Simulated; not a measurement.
# Pt2Cr2Se4, PBE with spin-orbit coupling: a self-consistent calculation at fixed positions

Program: an electronic-structure code (development build), plane waves with its own PAW datasets. The cell is a known structure type with other elements put in, at an estimated volume. It was generated, and needn't be a real material.

## Input

Lengths are in Å, energies in eV and positions fractional. Keys for the starting density, mixing and convergence are left out.

```yaml
crystal:
  lattice:
    - [3.644042, 6.311662, 0.0]
    - [-1.822021, 3.155831, 0.0]
    - [-1.822021, 1.05194, 6.999208]
  atoms:
    - { symbol: Pt, position: [0.07645, 0.6942, 0.4587] }
    - { symbol: Pt, position: [0.57645, 0.6942, 0.4587] }
    - { symbol: Cr, position: [0.0, 0.0, 0.0], spin: 3, spin_axis: [0.76925, 0.63815, 0.03191] }
    - { symbol: Cr, position: [0.5, 0.0, 0.0], spin: 3, spin_axis: [0.76925, 0.63815, 0.03191] }
    - { symbol: Se, position: [0.1347, 0.4612, 0.8082] }
    - { symbol: Se, position: [0.6347, 0.4612, 0.8082] }
    - { symbol: Se, position: [0.36675, 0.533, 0.2005] }
    - { symbol: Se, position: [0.86675, 0.533, 0.2005] }
kpoints:
  mp_grid: { grid: [3, 6, 3], shift: [0.0, 0.5, 0.5] }
magnetization:
  noncollinear: true
  spin_orbit: true
scf:
  occupations: { method: fermi_dirac, width: 0.086 }
hamiltonian:
  pseudopotentials: { kind: paw_fr }
  xc: pbe
basis:
  ecutwfc: 420
```

## Result

- Free energy: -53748.4968 eV per cell, -6718.5621 eV per atom (its zero depends on the PAW datasets)
- Energy extrapolated to zero smearing: -53748.4171 eV per cell
- Valence electrons: 128
- k-points at the start of the run: 54
- Spin: spinor wavefunctions
- Total spin moment of the cell: about (-0.3, 0.3, -4.8) μB

Electrons near each atom are the smooth valence density's integral over a sphere (radii in Å: Pt 1.40, Cr 1.40, Se 1.40). The spheres may overlap, only waves up to 11 Å⁻¹ are summed, and the values aren't ionic charges. The spin moments are the program's own, under a smooth weight round each atom that overlaps its neighbours', so an atom can show some of a neighbour's spin and they needn't add up to the total.

| Atom | Electrons | Spin moment (x, y, z), μB |
|---|---|---|
| Pt 1 | 16.73 | 0.01, -0.01, 0.20 |
| Pt 2 | 16.73 | 0.01, -0.01, 0.20 |
| Cr 3 | 13.42 | -0.16, 0.16, -2.49 |
| Cr 4 | 13.42 | -0.16, 0.16, -2.49 |
| Se 5 | 15.18 | 0.00, 0.00, 0.05 |
| Se 6 | 15.18 | 0.00, 0.00, 0.05 |
| Se 7 | 15.10 | 0.00, 0.00, 0.05 |
| Se 8 | 15.10 | 0.00, 0.00, 0.05 |

Long-wave Fourier components of the smooth valence density, as its integral over the cell times exp(-iG·r), in electrons:

| h k l | d, Å | Re | Im |
|---|---|---|---|
| 0 0 1 | 6.999 | 13.6 | -8.80 |
| 0 0 2 | 3.500 | 5.09 | 14.2 |
| 0 1 1 | 3.121 | 27.0 | -18.3 |
| 2 0 0 | 3.121 | 27.0 | -18.3 |
| 2 1 0 | 3.121 | 27.0 | 18.3 |
| 0 1 0 | 3.022 | -31.1 | 19.6 |
| 2 0 -1 | 3.022 | -31.1 | 19.6 |
| 2 1 1 | 3.022 | -31.1 | -19.6 |
| 2 1 -1 | 2.705 | 38.8 | -11.3 |
| 0 1 2 | 2.705 | 38.8 | 11.3 |
| 2 0 1 | 2.705 | 38.8 | 11.3 |
| 0 1 -1 | 2.523 | -2.44 | -18.8 |
| 2 0 -2 | 2.523 | -2.44 | -18.8 |
| 2 1 2 | 2.523 | -2.44 | 18.8 |

This state isn't known to be the ground state.
